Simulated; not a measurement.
# O2Cs2Cu2, a composed functional: a self-consistent calculation at fixed positions

Program: an electronic-structure code (development build), plane waves with its own PAW datasets. The cell matches entry 1536681 of the Crystallography Open Database, at 0.992 times its volume per atom.

## Input

Lengths are in Å, energies in eV and positions fractional. Keys for the starting density, mixing and convergence are left out.

```yaml
crystal:
  lattice:
    - [-5.07229623, 0.0, 0.0]
    - [0.0, -5.10520731, 2.94155284]
    - [0.0, 5.10520731, 2.94155284]
  atoms:
    - { symbol: O, position: [0.75, 0.1337, 0.8679] }
    - { symbol: O, position: [0.25, 0.8679, 0.1337] }
    - { symbol: Cs, position: [0.75, 0.6725, 0.3275] }
    - { symbol: Cs, position: [0.25, 0.3275, 0.6725] }
    - { symbol: Cu, position: [0.0, 0.0062, 0.0062], spin: 1.0 }
    - { symbol: Cu, position: [0.5, 0.0062, 0.0062], spin: 1.0 }
kpoints:
  mp_grid: { grid: [2, 2, 2], shift: [0, 0, 0] }
magnetization:
  spin_polarized: true
scf:
  occupations: { method: fermi_dirac }
hamiltonian:
  pseudopotentials: { kind: paw }
  xc: { exchange: pbe, correlation: pbe, exx: { coeff: 0.194 } }
basis:
  ecutwfc: 420
```

## Result

The hybrid ran on the mesh above. Its free energy and density were then corrected to a 4×4×4 mesh, by adding the change that a PBE run showed between the two meshes.

- Free energy: -25731.9645 eV per cell, -4288.6607 eV per atom (its zero depends on the PAW datasets)
- Valence electrons: 68
- k-points at the start of the run: 6
- Spin: collinear, with every site's spin moment under 0.01 μB

Electrons near each atom are the smooth valence density's integral over a sphere (radii in Å: O 0.95, Cs 1.40, Cu 1.40). The spheres may overlap, only waves up to 11 Å⁻¹ are summed, and the values aren't ionic charges.

| Atom | Electrons |
|---|---|
| O 1 | 5.65 |
| O 2 | 5.65 |
| Cs 3 | 6.71 |
| Cs 4 | 6.71 |
| Cu 5 | 19.11 |
| Cu 6 | 19.11 |

Long-wave Fourier components of the smooth valence density, as the integral over the cell of the density times exp(-iG·r), in electrons:

| h k l | d, Å | Re | Im |
|---|---|---|---|
| 0 1 -1 | 5.105 | 26.4 | 0.00 |
| 0 0 1 | 5.098 | 36.4 | -1.38 |
| 0 1 0 | 5.098 | 36.4 | -1.38 |
| 1 1 -1 | 3.598 | 16.9 | 0.00 |
| 1 -1 1 | 3.598 | -16.9 | 0.00 |
| 1 0 1 | 3.595 | -0.23 | 0.03 |
| 1 0 -1 | 3.595 | 0.23 | 0.03 |
| 1 1 0 | 3.595 | 0.23 | -0.03 |
| 1 -1 0 | 3.595 | -0.23 | -0.03 |
| 0 1 -2 | 2.946 | 27.4 | 1.09 |
| 0 2 -1 | 2.946 | 27.4 | -1.09 |
| 0 1 1 | 2.942 | 43.3 | -2.34 |
| 0 2 -2 | 2.553 | 17.6 | 0.00 |
| 0 0 2 | 2.549 | 23.6 | -2.08 |

This state isn't known to be the ground state.
